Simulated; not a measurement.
# Cd2O2Br2H2, a composed functional: a self-consistent calculation at fixed positions

Program: an electronic-structure code (development build), plane waves with its own PAW datasets. The cell is a known structure type with other elements put in, at an estimated volume. It was generated, and needn't be a real material.

## Input

Lengths are in Å, energies in eV and positions fractional. Keys for the starting density, mixing and convergence are left out.

```yaml
crystal:
  lattice:
    - [3.796656, 0.0, 0.0]
    - [-1.898328, 3.288001, 0.0]
    - [0.0, 0.0, 10.598583]
  atoms:
    - { symbol: Cd, position: [0.3333, 0.6667, 0.00791] }
    - { symbol: Cd, position: [0.6666, 0.3333, 0.50791] }
    - { symbol: O, position: [0.0, 0.0, 0.0892] }
    - { symbol: O, position: [0.0, 0.0, 0.5892] }
    - { symbol: Br, position: [0.3333, 0.6667, 0.3433] }
    - { symbol: Br, position: [0.6666, 0.3333, 0.8433] }
    - { symbol: H, position: [0.0, 0.0, 0.18] }
    - { symbol: H, position: [0.0, 0.0, 0.68] }
kpoints:
  mp_grid: { grid: [6, 6, 2], shift: [0.0, 0.0, 0.0] }
magnetization:
  spin_polarized: false
scf:
  occupations: { method: cold, width: 0.0119 }
  lower_state_search: "off"
hamiltonian:
  pseudopotentials: { kind: paw }
  xc: { exchange: r2scan, correlation: pbe }
basis:
  ecutwfc: 500
```

## Result

- Free energy: -23293.9266 eV per cell, -2911.7408 eV per atom (its zero depends on the PAW datasets)
- Energy extrapolated to zero smearing: -23293.9266 eV per cell
- Valence electrons: 68
- k-points at the start of the run: 26
- Spin: not polarised

Electrons near each atom are the smooth valence density's integral over a sphere (radii in Å: Cd 1.40, O 0.95, Br 1.40, H 0.66). The spheres may overlap, only waves up to 11 Å⁻¹ are summed, and the values aren't ionic charges.

| Atom | Electrons |
|---|---|
| Cd 1 | 18.52 |
| Cd 2 | 18.52 |
| O 3 | 5.84 |
| O 4 | 5.84 |
| Br 5 | 6.17 |
| Br 6 | 6.17 |
| H 7 | 1.07 |
| H 8 | 1.07 |

Long-wave Fourier components of the smooth valence density, as the integral over the cell of the density times exp(-iG·r), in electrons:

| h k l | d, Å | Re | Im |
|---|---|---|---|
| 0 0 2 | 5.299 | 34.0 | -4.77 |
| 0 1 0 | 3.288 | -6.90 | 0.00 |
| 1 0 0 | 3.288 | -6.92 | -0.01 |
| 1 -1 0 | 3.288 | -6.92 | -0.01 |
| 0 1 1 | 3.140 | 5.67 | 20.9 |
| 0 1 -1 | 3.140 | -5.67 | 20.9 |
| 1 0 1 | 3.140 | -5.66 | -20.9 |
| 1 0 -1 | 3.140 | 5.68 | -20.9 |
| 1 -1 1 | 3.140 | 5.66 | 20.9 |
| 1 -1 -1 | 3.140 | -5.68 | 20.9 |
| 0 1 2 | 2.794 | -8.61 | -9.60 |
| 0 1 -2 | 2.794 | -8.61 | 9.60 |
| 1 0 2 | 2.794 | -8.62 | -9.61 |
| 1 0 -2 | 2.794 | -8.62 | 9.60 |

This state isn't known to be the ground state.
